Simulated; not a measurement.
# BN2, a composed functional: a self-consistent calculation at fixed positions

Program: an electronic-structure code (development build), plane waves with its own PAW datasets. The cell is a known structure type with other elements put in, at an estimated volume. It was generated, and needn't be a real material.

## Input

Lengths are in Å, energies in eV and positions fractional. Keys for the starting density, mixing and convergence are left out.

```yaml
crystal:
  lattice:
    - [0.0, 2.070377, 2.070377]
    - [2.070377, 0.0, 2.070377]
    - [2.070377, 2.070377, 0.0]
  atoms:
    - { symbol: B, position: [0.0, 0.0, 0.0] }
    - { symbol: "N", position: [0.25, 0.25, 0.25] }
    - { symbol: "N", position: [0.75, 0.75, 0.75] }
kpoints:
  mp_grid: { grid: [5, 5, 5], shift: [0, 0, 0] }
magnetization:
  spin_polarized: false
scf:
  occupations: { method: fermi_dirac }
hamiltonian:
  pseudopotentials: { kind: paw }
  xc:
    exchange: pbe
    correlation: pbe
    exx: [{ coeff: 0.151, omega: 1.1 }, { coeff: 0.054 }]
basis:
  ecutwfc: 420
```

## Result

The hybrid ran on the mesh above. Its free energy and density were then corrected to a 7×7×7 mesh, by adding the change that a PBE run showed between the two meshes.

- Free energy: -916.7386 eV per cell, -305.5795 eV per atom (its zero depends on the PAW datasets)
- Valence electrons: 13
- k-points at the start of the run: 10
- Spin: not polarised

Electrons near each atom are the smooth valence density's integral over a sphere (radii in Å: B 1.15, N 1.02). The spheres may overlap, only waves up to 11 Å⁻¹ are summed, and the values aren't ionic charges.

| Atom | Electrons |
|---|---|
| B 1 | 3.58 |
| N 2 | 4.93 |
| N 3 | 4.93 |

Long-wave Fourier components of the smooth valence density, as its integral over the cell times exp(-iG·r), in electrons:

| h k l | d, Å | Re | Im |
|---|---|---|---|
| 0 0 1 | 2.391 | 0.81 | 0.00 |
| 0 1 0 | 2.391 | 0.81 | 0.00 |
| 1 0 0 | 2.391 | 0.81 | 0.00 |
| 1 1 1 | 2.391 | 0.81 | 0.00 |
| 0 1 1 | 2.070 | -3.85 | 0.00 |
| 1 0 1 | 2.070 | -3.85 | 0.00 |
| 1 1 0 | 2.070 | -3.85 | 0.00 |
| 0 1 -1 | 1.464 | 1.99 | 0.00 |
| 1 0 -1 | 1.464 | 1.99 | 0.00 |
| 1 1 2 | 1.464 | 1.99 | 0.00 |
| 1 2 1 | 1.464 | 1.99 | 0.00 |
| 1 -1 0 | 1.464 | 1.99 | 0.00 |
| 2 1 1 | 1.464 | 1.99 | 0.00 |
| 0 1 2 | 1.248 | -0.12 | 0.00 |

This state isn't known to be the ground state.
